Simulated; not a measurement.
# AuGa3, PBEsol: a self-consistent calculation at fixed positions

Program: an electronic-structure code (development build), plane waves with its own PAW datasets. The cell is a known structure type with other elements put in, at an estimated volume. It was generated, and needn't be a real material.

## Input

Lengths are in Å, energies in eV and positions fractional. Keys for the starting density, mixing and convergence are left out.

```yaml
crystal:
  lattice:
    - [0.0, 3.821402, 0.0]
    - [3.821402, 0.0, 0.0]
    - [1.910701, 1.910701, -4.423632]
  atoms:
    - { symbol: Au, position: [0.0, 0.0, 0.0] }
    - { symbol: Ga, position: [0.5, 0.5, 0.0] }
    - { symbol: Ga, position: [0.25, 0.75, 0.5] }
    - { symbol: Ga, position: [0.75, 0.25, 0.5] }
kpoints:
  mp_grid: { grid: [5, 5, 4], shift: [0.0, 0.0, 0.0] }
magnetization:
  spin_polarized: false
scf:
  occupations: { method: fermi_dirac }
  lower_state_search: "off"
hamiltonian:
  pseudopotentials: { kind: paw }
  xc: pbesol
basis:
  ecutwfc: 420
```

## Result

- Free energy: -24236.6574 eV per cell, -6059.1643 eV per atom (its zero depends on the PAW datasets)
- Energy extrapolated to zero smearing: -24236.6390 eV per cell
- Valence electrons: 58
- k-points at the start of the run: 33
- Spin: not polarised

Electrons near each atom are the smooth valence density's integral over a sphere (radii in Å: Au 1.40, Ga 1.40). The spheres may overlap, only waves up to 11 Å⁻¹ are summed, and the values aren't ionic charges.

| Atom | Electrons |
|---|---|
| Au 1 | 18.01 |
| Ga 2 | 12.12 |
| Ga 3 | 12.09 |
| Ga 4 | 12.09 |

Long-wave Fourier components of the smooth valence density, as its integral over the cell times exp(-iG·r), in electrons:

| h k l | d, Å | Re | Im |
|---|---|---|---|
| 0 0 1 | 4.424 | 4.27 | 0.00 |
| 0 1 0 | 3.508 | 3.41 | 0.00 |
| 0 1 1 | 3.508 | 3.41 | 0.00 |
| 1 0 0 | 3.508 | 3.41 | 0.00 |
| 1 0 1 | 3.508 | 3.41 | 0.00 |
| 1 1 1 | 2.702 | 2.07 | 0.00 |
| 1 -1 0 | 2.702 | 2.07 | 0.00 |
| 0 1 2 | 2.335 | 1.12 | 0.00 |
| 0 1 -1 | 2.335 | 1.12 | 0.00 |
| 1 0 2 | 2.335 | 1.12 | 0.00 |
| 1 0 -1 | 2.335 | 1.12 | 0.00 |
| 1 1 0 | 2.306 | 31.8 | 0.00 |
| 1 1 2 | 2.306 | 31.8 | 0.00 |
| 1 -1 1 | 2.306 | 31.8 | 0.00 |

This state isn't known to be the ground state.
